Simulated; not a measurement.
# Zr4C2S2, PBE: a self-consistent calculation at fixed positions

Program: an electronic-structure code (development build), plane waves with its own PAW datasets. The cell matches entry 9008972 of the Crystallography Open Database, at 0.992 times its volume per atom.

## Input

Lengths are in Å, energies in eV and positions fractional. Keys for the starting density, mixing and convergence are left out.

```yaml
crystal:
  lattice:
    - [1.693367, 2.932996, 0.0]
    - [-1.693367, 2.932996, 0.0]
    - [0.0, 0.0, 12.076961]
  atoms:
    - { symbol: Zr, position: [0.33333, 0.33334, 0.099] }
    - { symbol: Zr, position: [0.66666, 0.66667, 0.599] }
    - { symbol: Zr, position: [0.33333, 0.33334, 0.401] }
    - { symbol: Zr, position: [0.66667, 0.66667, 0.901] }
    - { symbol: C, position: [0.0, 0.0, 0.0] }
    - { symbol: C, position: [0.0, 0.0, 0.5] }
    - { symbol: S, position: [0.66667, 0.66666, 0.25] }
    - { symbol: S, position: [0.33334, 0.33333, 0.75] }
kpoints:
  mp_grid: { grid: [6, 6, 2], shift: [0.0, 0.0, 0.0] }
magnetization:
  spin_polarized: false
scf:
  occupations: { method: fermi_dirac }
  lower_state_search: "off"
hamiltonian:
  pseudopotentials: { kind: paw }
  xc: pbe
basis:
  ecutwfc: 420
```

## Result

- Free energy: -19052.4247 eV per cell, -2381.5531 eV per atom (its zero depends on the PAW datasets)
- Energy extrapolated to zero smearing: -19052.4065 eV per cell
- Valence electrons: 68
- k-points at the start of the run: 14
- Spin: not polarised

Electrons near each atom are the smooth valence density's integral over a sphere (radii in Å: Zr 1.40, C 1.06, S 1.32). The spheres may overlap, only waves up to 11 Å⁻¹ are summed, and the values aren't ionic charges.

| Atom | Electrons |
|---|---|
| Zr 1 | 10.31 |
| Zr 2 | 10.31 |
| Zr 3 | 10.31 |
| Zr 4 | 10.31 |
| C 5 | 3.93 |
| C 6 | 3.93 |
| S 7 | 5.58 |
| S 8 | 5.58 |

Long-wave Fourier components of the smooth valence density, as its integral over the cell times exp(-iG·r), in electrons:

| h k l | d, Å | Re | Im |
|---|---|---|---|
| 0 0 2 | 6.038 | 10.1 | 0.00 |
| 0 0 4 | 3.019 | -8.53 | 0.00 |
| 1 1 0 | 2.933 | -9.30 | 0.00 |
| 0 1 0 | 2.933 | -9.30 | 0.00 |
| 1 0 0 | 2.933 | -9.30 | 0.00 |
| 1 1 1 | 2.850 | 7.07 | 0.00 |
| 1 1 -1 | 2.850 | -7.07 | 0.00 |
| 0 1 1 | 2.850 | -7.07 | 0.00 |
| 0 1 -1 | 2.850 | 7.07 | 0.00 |
| 1 0 1 | 2.850 | -7.07 | 0.00 |
| 1 0 -1 | 2.850 | 7.07 | 0.00 |
| 1 1 2 | 2.638 | 2.95 | 0.00 |
| 1 1 -2 | 2.638 | 2.95 | 0.00 |
| 0 1 2 | 2.638 | 2.95 | 0.00 |

This state isn't known to be the ground state.
